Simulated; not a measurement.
# Ba2Ti2O6, r2SCAN +U: a self-consistent calculation at fixed positions

Program: an electronic-structure code (development build), plane waves with its own PAW datasets. The cell matches entry 5910149 of the Crystallography Open Database, at 0.971 times its volume per atom.

## Input

Lengths are in Å, energies in eV and positions fractional. Keys for the starting density, mixing and convergence are left out.

```yaml
crystal:
  lattice:
    - [3.9317097, 3.9317097, 0.0]
    - [3.9317097, -3.9317097, 0.0]
    - [0.0, 0.0, 3.9317097]
  atoms:
    - { symbol: Ba, position: [0.0, 0.0, 0.0] }
    - { symbol: Ba, position: [0.5, 0.5, 0.0] }
    - { symbol: Ti, position: [0.0, 0.5, 0.5] }
    - { symbol: Ti, position: [0.5, 0.0, 0.5] }
    - { symbol: O, position: [0.0, 0.5, 0.0] }
    - { symbol: O, position: [0.5, 0.0, 0.0] }
    - { symbol: O, position: [0.25, 0.75, 0.5] }
    - { symbol: O, position: [0.75, 0.25, 0.5] }
    - { symbol: O, position: [0.25, 0.25, 0.5] }
    - { symbol: O, position: [0.75, 0.75, 0.5] }
kpoints:
  mp_grid: { grid: [3, 3, 5], shift: [0.5, 0.5, 0.0] }
magnetization:
  spin_polarized: true
scf:
  occupations: { method: fermi_dirac }
hamiltonian:
  pseudopotentials: { kind: paw }
  xc: r2scan
  hubbard: { projectors: atomic, sites: [{ species: Ti, l: d, u_eff: 5.47 }] }
basis:
  ecutwfc: 500
```

## Result

- Free energy: -20355.1940 eV per cell, -2035.5194 eV per atom (its zero depends on the PAW datasets)
- Energy extrapolated to zero smearing: -20355.1940 eV per cell
- Valence electrons: 80
- k-points at the start of the run: 9
- Spin: collinear, with every site's spin moment under 0.01 μB

Electrons near each atom are the smooth valence density's integral over a sphere (radii in Å: Ba 1.40, Ti 1.40, O 0.95). The spheres may overlap, only waves up to 11 Å⁻¹ are summed, and the values aren't ionic charges.

| Atom | Electrons |
|---|---|
| Ba 1 | 7.49 |
| Ba 2 | 7.49 |
| Ti 3 | 11.84 |
| Ti 4 | 11.84 |
| O 5 | 5.80 |
| O 6 | 5.80 |
| O 7 | 5.80 |
| O 8 | 5.80 |
| O 9 | 5.80 |
| O 10 | 5.80 |

Long-wave Fourier components of the smooth valence density, as its integral over the cell times exp(-iG·r), in electrons:

| h k l | d, Å | Re | Im |
|---|---|---|---|
| 0 0 1 | 3.932 | -16.9 | 0.00 |
| 1 1 0 | 3.932 | -16.9 | 0.00 |
| 1 -1 0 | 3.932 | -16.9 | 0.00 |
| 0 2 0 | 2.780 | 10.5 | 0.00 |
| 1 1 1 | 2.780 | 10.5 | 0.00 |
| 1 1 -1 | 2.780 | 10.5 | 0.00 |
| 1 -1 1 | 2.780 | 10.5 | 0.00 |
| 1 -1 -1 | 2.780 | 10.5 | 0.00 |
| 2 0 0 | 2.780 | 10.5 | 0.00 |
| 0 2 1 | 2.270 | 14.0 | 0.00 |
| 0 2 -1 | 2.270 | 14.0 | 0.00 |
| 2 0 1 | 2.270 | 14.0 | 0.00 |
| 2 0 -1 | 2.270 | 14.0 | 0.00 |
| 0 0 2 | 1.966 | 29.0 | 0.00 |

This state isn't known to be the ground state.
